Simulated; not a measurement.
# CdNa4Ge2, PBE: a self-consistent calculation at fixed positions

Program: an electronic-structure code (development build), plane waves with its own PAW datasets. The cell is disordered. It was generated, and needn't be a real material.

## Input

Lengths are in Å, energies in eV and positions fractional. Keys for the starting density, mixing and convergence are left out.

```yaml
crystal:
  lattice:
    - [5.731188, 0.883645, -0.393299]
    - [0.929002, 7.866646, 1.223916]
    - [-0.628979, 1.046358, 5.951202]
  atoms:
    - { symbol: Cd, position: [0.041553, 0.007702, 0.912034] }
    - { symbol: Na, position: [0.936828, 0.436411, 0.534853] }
    - { symbol: Na, position: [0.355408, 0.555796, 0.165669] }
    - { symbol: Ge, position: [0.688325, 0.867269, 0.198289] }
    - { symbol: Ge, position: [0.801745, 0.7024, 0.840716] }
    - { symbol: Na, position: [0.229488, 0.759764, 0.568664] }
    - { symbol: Na, position: [0.46776, 0.111379, 0.503154] }
kpoints:
  mp_grid: { grid: [4, 3, 3], shift: [0.0, 0.0, 0.5] }
magnetization:
  spin_polarized: false
scf:
  occupations: { method: fermi_dirac }
  lower_state_search: "off"
hamiltonian:
  pseudopotentials: { kind: paw }
  xc: pbe
basis:
  ecutwfc: 420
```

## Result

- Free energy: -22788.7192 eV per cell, -3255.5313 eV per atom (its zero depends on the PAW datasets)
- Energy extrapolated to zero smearing: -22788.6394 eV per cell
- Valence electrons: 84
- k-points at the start of the run: 19
- Spin: not polarised

Electrons near each atom are the smooth valence density's integral over a sphere (radii in Å: Cd 1.40, Na 1.40, Ge 1.40). The spheres may overlap, only waves up to 11 Å⁻¹ are summed, and the values aren't ionic charges.

| Atom | Electrons |
|---|---|
| Cd 1 | 18.61 |
| Na 2 | 8.21 |
| Na 3 | 8.21 |
| Ge 4 | 12.51 |
| Ge 5 | 12.55 |
| Na 6 | 8.23 |
| Na 7 | 8.19 |

Long-wave Fourier components of the smooth valence density, as its integral over the cell times exp(-iG·r), in electrons:

| h k l | d, Å | Re | Im |
|---|---|---|---|
| 0 1 0 | 7.241 | 14.8 | 23.8 |
| 0 0 1 | 5.615 | 6.79 | 6.37 |
| 0 1 1 | 5.489 | 11.4 | 14.2 |
| 1 0 0 | 5.460 | 12.0 | 5.98 |
| 1 1 0 | 5.221 | -5.06 | 1.92 |
| 1 0 -1 | 4.486 | 10.9 | -13.3 |
| 1 1 1 | 3.882 | 21.2 | 5.22 |
| 1 -1 -1 | 3.861 | 15.1 | 2.79 |
| 0 1 -1 | 3.824 | 11.6 | 6.37 |
| 1 -1 0 | 3.820 | 11.9 | 0.07 |
| 1 1 -1 | 3.768 | 1.26 | -4.27 |
| 0 2 1 | 3.706 | 21.5 | -7.35 |
| 0 2 0 | 3.620 | 9.63 | -2.64 |
| 1 2 0 | 3.581 | 0.55 | -1.52 |

This state isn't known to be the ground state.
